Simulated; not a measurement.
# Pt7Eu2B2, PBE: a self-consistent calculation at fixed positions

Program: an electronic-structure code (development build), plane waves with its own PAW datasets. The cell is a crystal's, with a point defect. It was generated, and needn't be a real material.

## Input

Lengths are in Å, energies in eV and positions fractional. Keys for the starting density, mixing and convergence are left out.

```yaml
crystal:
  lattice:
    - [2.775623, 4.767194, -0.061017]
    - [-2.78046, 4.769987, -0.029805]
    - [-0.041343, -0.069457, 7.331282]
  atoms:
    - { symbol: Pt, position: [0.507888, 0.505541, 0.304999] }
    - { symbol: Pt, position: [0.497647, 0.003679, 0.30034] }
    - { symbol: Pt, position: [0.004159, 0.497883, 0.313711] }
    - { symbol: Pt, position: [0.999386, 0.495791, 0.700329] }
    - { symbol: Pt, position: [0.500165, 0.497228, 0.693547] }
    - { symbol: Eu, position: [0.999273, 0.993752, 0.493759] }
    - { symbol: Pt, position: [0.33882, 0.338667, 0.003405] }
    - { symbol: Pt, position: [0.661485, 0.656664, 0.9977] }
    - { symbol: Eu, position: [0.987136, 0.005763, 0.00134] }
    - { symbol: B, position: [0.338249, 0.341609, 0.498585] }
    - { symbol: B, position: [0.672295, 0.664841, 0.499041] }
kpoints:
  mp_grid: { grid: [4, 4, 3], shift: [0.5, 0.5, 0.5] }
magnetization:
  spin_polarized: false
scf:
  occupations: { method: fermi_dirac }
  lower_state_search: "off"
hamiltonian:
  pseudopotentials: { kind: paw }
  xc: pbe
basis:
  ecutwfc: 420
```

## Result

- Free energy: -105499.5236 eV per cell, -9590.8658 eV per atom (its zero depends on the PAW datasets)
- Energy extrapolated to zero smearing: -105498.5953 eV per cell
- Valence electrons: 166
- k-points at the start of the run: 24
- Spin: not polarised

Electrons near each atom are the smooth valence density's integral over a sphere (radii in Å: Pt 1.40, Eu 1.40, B 1.15). The spheres may overlap, only waves up to 11 Å⁻¹ are summed, and the values aren't ionic charges.

| Atom | Electrons |
|---|---|
| Pt 1 | 17.33 |
| Pt 2 | 17.22 |
| Pt 3 | 17.31 |
| Pt 4 | 17.16 |
| Pt 5 | 17.22 |
| Eu 6 | 14.78 |
| Pt 7 | 16.96 |
| Pt 8 | 16.96 |
| Eu 9 | 14.65 |
| B 10 | 3.24 |
| B 11 | 3.22 |

Long-wave Fourier components of the smooth valence density, as its integral over the cell times exp(-iG·r), in electrons:

| h k l | d, Å | Re | Im |
|---|---|---|---|
| 0 0 1 | 7.330 | -0.11 | -16.0 |
| 0 1 0 | 4.803 | -35.8 | -0.81 |
| 1 0 0 | 4.798 | -6.18 | 1.41 |
| 1 1 0 | 4.768 | -3.17 | -0.02 |
| 1 0 -1 | 4.050 | -8.03 | -11.8 |
| 1 1 -1 | 4.032 | -5.24 | -11.7 |
| 0 1 1 | 4.018 | 1.96 | -14.6 |
| 0 1 -1 | 4.017 | 1.67 | 12.7 |
| 1 0 1 | 3.979 | -8.66 | 13.3 |
| 1 1 1 | 3.962 | -5.50 | 11.7 |
| 0 0 2 | 3.665 | 2.89 | 9.60 |
| 1 0 -2 | 2.940 | 15.7 | 4.82 |
| 1 1 -2 | 2.933 | 15.9 | 8.66 |
| 0 1 2 | 2.914 | 28.3 | 5.94 |

This state isn't known to be the ground state.
